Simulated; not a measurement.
# Rb4Mn2Na2O8, LDA: a self-consistent calculation at fixed positions

Program: an electronic-structure code (development build), plane waves with its own PAW datasets. The cell is strained, with displaced atoms. It was generated, and needn't be a real material.

## Input

Lengths are in Å, energies in eV and positions fractional. Keys for the starting density, mixing and convergence are left out.

```yaml
crystal:
  lattice:
    - [5.915734, 0.011797, -0.010765]
    - [0.011945, 5.988389, -0.003148]
    - [-0.322859, -0.004796, 8.009391]
  atoms:
    - { symbol: Rb, position: [0.29366, 0.243193, 0.505829] }
    - { symbol: Rb, position: [0.700031, 0.753383, 0.495609] }
    - { symbol: Rb, position: [0.848632, 0.254421, 0.811689] }
    - { symbol: Rb, position: [0.137568, 0.760556, 0.188309] }
    - { symbol: Mn, position: [0.788684, 0.249933, 0.264095] }
    - { symbol: Mn, position: [0.209745, 0.759438, 0.740316] }
    - { symbol: Na, position: [0.355787, 0.250705, 0.02913] }
    - { symbol: Na, position: [0.630806, 0.738856, 0.967316] }
    - { symbol: O, position: [0.799957, 0.240238, 0.460801] }
    - { symbol: O, position: [0.220937, 0.754585, 0.526872] }
    - { symbol: O, position: [0.053403, 0.247669, 0.190759] }
    - { symbol: O, position: [0.953279, 0.748663, 0.835677] }
    - { symbol: O, position: [0.648876, 0.021745, 0.179469] }
    - { symbol: O, position: [0.343814, 0.525715, 0.812833] }
    - { symbol: O, position: [0.359484, 0.993714, 0.817912] }
    - { symbol: O, position: [0.637165, 0.467608, 0.185748] }
kpoints:
  mp_grid: { grid: [3, 3, 3], shift: [0.5, 0.5, 0.0] }
magnetization:
  spin_polarized: false
scf:
  occupations: { method: fermi_dirac }
  lower_state_search: "off"
hamiltonian:
  pseudopotentials: { kind: paw }
  xc: lda
basis:
  ecutwfc: 420
```

## Result

- Free energy: -27746.9995 eV per cell, -1734.1875 eV per atom (its zero depends on the PAW datasets)
- Energy extrapolated to zero smearing: -27746.7503 eV per cell
- Valence electrons: 132
- k-points at the start of the run: 14
- Spin: not polarised

Electrons near each atom are the smooth valence density's integral over a sphere (radii in Å: Rb 1.40, Mn 1.40, Na 1.40, O 0.95). The spheres may overlap, only waves up to 11 Å⁻¹ are summed, and the values aren't ionic charges.

| Atom | Electrons |
|---|---|
| Rb 1 | 7.47 |
| Rb 2 | 7.46 |
| Rb 3 | 7.45 |
| Rb 4 | 7.46 |
| Mn 5 | 17.74 |
| Mn 6 | 16.91 |
| Na 7 | 8.45 |
| Na 8 | 8.43 |
| O 9 | 5.76 |
| O 10 | 5.61 |
| O 11 | 5.64 |
| O 12 | 5.61 |
| O 13 | 5.60 |
| O 14 | 5.62 |
| O 15 | 5.58 |
| O 16 | 5.64 |

Long-wave Fourier components of the smooth valence density, as its integral over the cell times exp(-iG·r), in electrons:

| h k l | d, Å | Re | Im |
|---|---|---|---|
| 0 0 1 | 8.009 | 7.95 | -0.52 |
| 0 1 0 | 5.988 | 1.64 | -0.76 |
| 1 0 0 | 5.910 | 0.35 | -0.84 |
| 1 0 -1 | 4.854 | -35.3 | 0.74 |
| 0 1 -1 | 4.798 | 29.7 | 0.71 |
| 0 1 1 | 4.793 | -31.6 | 0.60 |
| 1 0 1 | 4.663 | 20.9 | -0.89 |
| 1 1 0 | 4.215 | 19.5 | -1.14 |
| 1 -1 0 | 4.198 | -18.4 | -0.67 |
| 0 0 2 | 4.004 | -17.2 | 2.48 |
| 1 1 -1 | 3.778 | -4.17 | 2.46 |
| 1 -1 -1 | 3.764 | 3.15 | -1.31 |
| 1 1 1 | 3.683 | -14.1 | 0.13 |
| 1 -1 1 | 3.675 | 15.5 | -2.27 |

This state isn't known to be the ground state.
